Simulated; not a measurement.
# H2Hf, r2SCAN0: a self-consistent calculation at fixed positions

Program: an electronic-structure code (development build), plane waves with its own PAW datasets. The cell matches entry 2310961 of the Crystallography Open Database, at 0.979 times its volume per atom.

## Input

Lengths are in Å, energies in eV and positions fractional. Keys for the starting density, mixing and convergence are left out.

```yaml
crystal:
  lattice:
    - [-1.726681, 1.726681, 2.165054]
    - [1.726681, -1.726681, 2.165054]
    - [1.726681, 1.726681, -2.165054]
  atoms:
    - { symbol: H, position: [0.75, 0.25, 0.5] }
    - { symbol: H, position: [0.25, 0.75, 0.5] }
    - { symbol: Hf, position: [0.0, 0.0, 0.0] }
kpoints:
  mp_grid: { grid: [4, 4, 5], shift: [0, 0, 0] }
magnetization:
  spin_polarized: false
scf:
  occupations: { method: fermi_dirac }
hamiltonian:
  pseudopotentials: { kind: paw }
  xc: r2scan0
basis:
  ecutwfc: 500
```

## Result

The hybrid ran on the mesh above. Its free energy and density were then corrected to a 7×7×7 mesh, by adding the change that an r2SCAN run showed between the two meshes.

- Free energy: -15762.1935 eV per cell, -5254.0645 eV per atom (its zero depends on the PAW datasets)
- Valence electrons: 28
- k-points at the start of the run: 27
- Spin: not polarised

Electrons near each atom are the smooth valence density's integral over a sphere (radii in Å: H 0.66, Hf 1.40). The spheres may overlap, only waves up to 11 Å⁻¹ are summed, and the values aren't ionic charges.

| Atom | Electrons |
|---|---|
| H 1 | 0.76 |
| H 2 | 0.76 |
| Hf 3 | 24.12 |

Long-wave Fourier components of the smooth valence density, as its integral over the cell times exp(-iG·r), in electrons:

| h k l | d, Å | Re | Im |
|---|---|---|---|
| 0 1 0 | 2.700 | 16.1 | 0.00 |
| 0 1 -1 | 2.700 | 16.1 | 0.00 |
| 1 0 0 | 2.700 | 16.1 | 0.00 |
| 1 0 -1 | 2.700 | 16.1 | 0.00 |
| 0 0 1 | 2.442 | 13.7 | 0.00 |
| 1 -1 0 | 2.442 | 13.7 | 0.00 |
| 1 1 -1 | 2.165 | 12.2 | 0.00 |
| 1 -1 1 | 1.727 | 10.7 | 0.00 |
| 1 -1 -1 | 1.727 | 10.7 | 0.00 |
| 0 2 -1 | 1.620 | 9.73 | 0.00 |
| 1 1 0 | 1.620 | 9.74 | 0.00 |
| 1 1 -2 | 1.620 | 9.74 | 0.00 |
| 2 0 -1 | 1.620 | 9.73 | 0.00 |
| 0 1 1 | 1.455 | 7.37 | 0.00 |

This state isn't known to be the ground state.
